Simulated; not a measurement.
# Bi4Pr2Au2, PBE: a self-consistent calculation at fixed positions

Program: an electronic-structure code (development build), plane waves with its own PAW datasets. The cell matches entry 1561801 of the Crystallography Open Database, at 1.046 times its volume per atom.

## Input

Lengths are in Å, energies in eV and positions fractional. Keys for the starting density, mixing and convergence are left out.

```yaml
crystal:
  lattice:
    - [4.690829, 0.0, 0.0]
    - [0.0, 4.690829, 0.0]
    - [0.0, 0.0, 10.0123]
  atoms:
    - { symbol: Bi, position: [0.25, 0.25, 0.81824] }
    - { symbol: Bi, position: [0.75, 0.75, 0.18176] }
    - { symbol: Pr, position: [0.75, 0.75, 0.7625] }
    - { symbol: Pr, position: [0.25, 0.25, 0.2375] }
    - { symbol: Bi, position: [0.75, 0.25, 0.5] }
    - { symbol: Bi, position: [0.25, 0.75, 0.5] }
    - { symbol: Au, position: [0.75, 0.25, 0.0] }
    - { symbol: Au, position: [0.25, 0.75, 0.0] }
kpoints:
  mp_grid: { grid: [4, 4, 2], shift: [0.5, 0.5, 0.5] }
magnetization:
  spin_polarized: false
scf:
  occupations: { method: fermi_dirac }
  lower_state_search: "off"
hamiltonian:
  pseudopotentials: { kind: paw }
  xc: pbe
basis:
  ecutwfc: 420
```

## Result

- Free energy: -89757.7049 eV per cell, -11219.7131 eV per atom (its zero depends on the PAW datasets)
- Energy extrapolated to zero smearing: -89757.2649 eV per cell
- Valence electrons: 124
- k-points at the start of the run: 3
- Spin: not polarised

Electrons near each atom are the smooth valence density's integral over a sphere (radii in Å: Bi 1.40, Pr 1.40, Au 1.40). The spheres may overlap, only waves up to 11 Å⁻¹ are summed, and the values aren't ionic charges.

| Atom | Electrons |
|---|---|
| Bi 1 | 12.90 |
| Bi 2 | 12.90 |
| Pr 3 | 10.38 |
| Pr 4 | 10.38 |
| Bi 5 | 12.84 |
| Bi 6 | 12.84 |
| Au 7 | 17.83 |
| Au 8 | 17.83 |

Long-wave Fourier components of the smooth valence density, as its integral over the cell times exp(-iG·r), in electrons:

| h k l | d, Å | Re | Im |
|---|---|---|---|
| 0 0 1 | 10.012 | 21.7 | 0.00 |
| 0 0 2 | 5.006 | 21.5 | 0.00 |
| 0 1 1 | 4.248 | 2.99 | 0.00 |
| 0 1 -1 | 4.248 | -2.99 | 0.00 |
| 1 0 1 | 4.248 | 2.99 | 0.00 |
| 1 0 -1 | 4.248 | -2.99 | 0.00 |
| 0 1 2 | 3.423 | 11.5 | 0.00 |
| 0 1 -2 | 3.423 | -11.5 | 0.00 |
| 1 0 2 | 3.423 | 11.5 | 0.00 |
| 1 0 -2 | 3.423 | -11.5 | 0.00 |
| 0 0 3 | 3.337 | -11.9 | 0.00 |
| 1 1 0 | 3.317 | 12.9 | 0.00 |
| 1 -1 0 | 3.317 | -12.9 | 0.00 |
| 1 1 2 | 2.765 | 55.1 | 0.00 |

This state isn't known to be the ground state.
